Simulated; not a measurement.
# Si2Ca2Zn2, r2SCAN: a self-consistent calculation at fixed positions

Program: an electronic-structure code (development build), plane waves with its own PAW datasets. The cell is a known structure type with other elements put in, at an estimated volume. It was generated, and needn't be a real material.

## Input

Lengths are in Å, energies in eV and positions fractional. Keys for the starting density, mixing and convergence are left out.

```yaml
crystal:
  lattice:
    - [4.258049, 0.0, 0.0]
    - [0.0, 4.258049, 0.0]
    - [0.0, 0.0, 7.295144]
  atoms:
    - { symbol: Si, position: [0.0, 0.5, 0.706] }
    - { symbol: Si, position: [0.5, 0.0, 0.294] }
    - { symbol: Ca, position: [0.0, 0.5, 0.169] }
    - { symbol: Ca, position: [0.5, 0.0, 0.831] }
    - { symbol: Zn, position: [0.0, 0.0, 0.0] }
    - { symbol: Zn, position: [0.5, 0.5, 0.0] }
kpoints:
  mp_grid: { grid: [4, 4, 3], shift: [0.0, 0.0, 0.0] }
magnetization:
  spin_polarized: false
scf:
  occupations: { method: fermi_dirac }
  lower_state_search: "off"
hamiltonian:
  pseudopotentials: { kind: paw }
  xc: r2scan
basis:
  ecutwfc: 500
```

## Result

- Free energy: -11568.2692 eV per cell, -1928.0449 eV per atom (its zero depends on the PAW datasets)
- Energy extrapolated to zero smearing: -11568.2298 eV per cell
- Valence electrons: 52
- k-points at the start of the run: 12
- Spin: not polarised

Electrons near each atom are the smooth valence density's integral over a sphere (radii in Å: Si 1.40, Ca 1.40, Zn 1.40). The spheres may overlap, only waves up to 11 Å⁻¹ are summed, and the values aren't ionic charges.

| Atom | Electrons |
|---|---|
| Si 1 | 2.86 |
| Si 2 | 2.86 |
| Ca 3 | 8.86 |
| Ca 4 | 8.86 |
| Zn 5 | 11.58 |
| Zn 6 | 11.58 |

Long-wave Fourier components of the smooth valence density, as the integral over the cell of the density times exp(-iG·r), in electrons:

| h k l | d, Å | Re | Im |
|---|---|---|---|
| 0 0 1 | 7.295 | 29.2 | 0.00 |
| 0 1 1 | 3.678 | 0.00 | 8.11 |
| 0 1 -1 | 3.678 | 0.00 | -8.11 |
| 1 0 1 | 3.678 | 0.00 | -8.11 |
| 1 0 -1 | 3.678 | 0.00 | 8.11 |
| 0 0 2 | 3.648 | 9.02 | 0.00 |
| 1 1 0 | 3.011 | 3.75 | 0.00 |
| 1 -1 0 | 3.011 | 3.75 | 0.00 |
| 1 1 1 | 2.783 | 11.3 | 0.00 |
| 1 1 -1 | 2.783 | 11.3 | 0.00 |
| 1 -1 1 | 2.783 | 11.3 | 0.00 |
| 1 -1 -1 | 2.783 | 11.3 | 0.00 |
| 0 1 2 | 2.770 | 0.00 | 9.74 |
| 0 1 -2 | 2.770 | 0.00 | -9.74 |

This state isn't known to be the ground state.
